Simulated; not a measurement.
# Nd2Sr2S6, r2SCAN: a self-consistent calculation at fixed positions

Program: an electronic-structure code (development build), plane waves with its own PAW datasets. The cell is a known structure type with other elements put in, then strained and with its atoms displaced. It was generated, and needn't be a real material.

## Input

Lengths are in Å, energies in eV and positions fractional. Keys for the starting density, mixing and convergence are left out.

```yaml
crystal:
  lattice:
    - [3.903036, 0.0099, -0.006841]
    - [1.935407, -6.319832, 0.024274]
    - [0.016882, 0.041998, -9.644015]
  atoms:
    - { symbol: Nd, position: [0.76109, 0.49205, 0.774734] }
    - { symbol: Nd, position: [0.274313, 0.505681, 0.257716] }
    - { symbol: Sr, position: [0.990227, 0.994652, 0.994343] }
    - { symbol: Sr, position: [0.959856, 0.014176, 0.527351] }
    - { symbol: S, position: [0.311085, 0.29458, 0.932087] }
    - { symbol: S, position: [0.659041, 0.726287, 0.423428] }
    - { symbol: S, position: [0.667334, 0.694097, 0.064252] }
    - { symbol: S, position: [0.303835, 0.303091, 0.568913] }
    - { symbol: S, position: [0.13317, 0.808775, 0.766435] }
    - { symbol: S, position: [0.915795, 0.179584, 0.220142] }
kpoints:
  mp_grid: { grid: [5, 3, 2], shift: [0.0, 0.0, 0.5] }
magnetization:
  spin_polarized: false
scf:
  occupations: { method: fermi_dirac }
  lower_state_search: standard
hamiltonian:
  pseudopotentials: { kind: paw }
  xc: r2scan
basis:
  ecutwfc: 500
```

## Result

- Free energy: -27247.4411 eV per cell, -2724.7441 eV per atom (its zero depends on the PAW datasets)
- Energy extrapolated to zero smearing: -27247.1366 eV per cell
- Valence electrons: 84
- k-points at the start of the run: 15
- Spin: not polarised

Electrons near each atom are the smooth valence density's integral over a sphere (radii in Å: Nd 1.40, Sr 1.40, S 1.32). The spheres may overlap, only waves up to 11 Å⁻¹ are summed, and the values aren't ionic charges.

| Atom | Electrons |
|---|---|
| Nd 1 | 11.43 |
| Nd 2 | 11.35 |
| Sr 3 | 8.38 |
| Sr 4 | 8.21 |
| S 5 | 5.39 |
| S 6 | 5.31 |
| S 7 | 5.34 |
| S 8 | 5.36 |
| S 9 | 5.48 |
| S 10 | 5.37 |

Long-wave Fourier components of the smooth valence density, as its integral over the cell times exp(-iG·r), in electrons:

| h k l | d, Å | Re | Im |
|---|---|---|---|
| 0 0 1 | 9.644 | 3.30 | 1.66 |
| 0 1 0 | 6.324 | -8.10 | -0.34 |
| 0 1 -1 | 5.310 | -1.08 | -0.74 |
| 0 1 1 | 5.268 | -1.04 | 1.43 |
| 0 0 2 | 4.822 | -2.66 | 1.79 |
| 0 1 -2 | 3.851 | 25.0 | 4.08 |
| 0 1 2 | 3.818 | 19.7 | -5.21 |
| 1 0 0 | 3.735 | 10.0 | 0.41 |
| 1 1 0 | 3.724 | 8.49 | -0.10 |
| 1 0 1 | 3.490 | -4.80 | 3.57 |
| 1 0 -1 | 3.476 | 7.05 | -1.87 |
| 1 1 1 | 3.475 | 9.10 | -2.82 |
| 1 1 -1 | 3.473 | -6.81 | -2.30 |
| 0 0 3 | 3.215 | -3.38 | 3.43 |

This state isn't known to be the ground state.
